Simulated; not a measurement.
# SiAs, HSE06 with spin-orbit coupling: a self-consistent calculation at fixed positions

Program: an electronic-structure code (development build), plane waves with its own PAW datasets. The cell is a known structure type with other elements put in, at an estimated volume. It was generated, and needn't be a real material.

## Input

Lengths are in Å, energies in eV and positions fractional. Keys for the starting density, mixing and convergence are left out.

```yaml
crystal:
  lattice:
    - [0.0, 2.764415, 2.764415]
    - [2.764415, 0.0, 2.764415]
    - [2.764415, 2.764415, 0.0]
  atoms:
    - { symbol: Si, position: [0.0, 0.0, 0.0] }
    - { symbol: As, position: [0.25, 0.25, 0.25] }
kpoints:
  mp_grid: { grid: [3, 3, 3], shift: [0, 0, 0] }
magnetization:
  noncollinear: true
  spin_orbit: true
scf:
  occupations: { method: gaussian, width: 0.0495 }
hamiltonian:
  pseudopotentials: { kind: paw_fr }
  xc: hse06
basis:
  ecutwfc: 420
```

## Result

The hybrid ran on the mesh above. Its free energy and density were then corrected to a 6×6×6 mesh, by adding the change that a PBE run showed between the two meshes.

- Free energy: -5492.0146 eV per cell, -2746.0073 eV per atom (its zero depends on the PAW datasets)
- Valence electrons: 19
- k-points at the start of the run: 4
- Spin: spinor wavefunctions, with every site's spin moment under 0.01 μB

Electrons near each atom are the smooth valence density's integral over a sphere (radii in Å: Si 1.40, As 1.40). The spheres may overlap, only waves up to 11 Å⁻¹ are summed, and the values aren't ionic charges.

| Atom | Electrons |
|---|---|
| Si 1 | 3.43 |
| As 2 | 14.30 |

Long-wave Fourier components of the smooth valence density, as its integral over the cell times exp(-iG·r), in electrons:

| h k l | d, Å | Re | Im |
|---|---|---|---|
| 0 1 0 | 3.192 | 1.21 | -10.4 |
| 1 0 0 | 3.192 | 1.21 | -10.4 |
| 1 1 1 | 3.192 | 1.21 | 10.4 |
| 0 0 1 | 3.192 | 1.21 | -10.4 |
| 0 1 1 | 2.764 | -8.71 | 0.00 |
| 1 0 1 | 2.764 | -8.71 | 0.00 |
| 1 1 0 | 2.764 | -8.71 | 0.00 |
| 1 -1 0 | 1.955 | 6.98 | 0.00 |
| 0 1 -1 | 1.955 | 6.98 | 0.00 |
| 1 0 -1 | 1.955 | 6.98 | 0.00 |
| 1 1 2 | 1.955 | 6.98 | 0.00 |
| 1 2 1 | 1.955 | 6.98 | 0.00 |
| 2 1 1 | 1.955 | 6.98 | 0.00 |
| 0 2 1 | 1.667 | -0.21 | 5.77 |

This state isn't known to be the ground state.
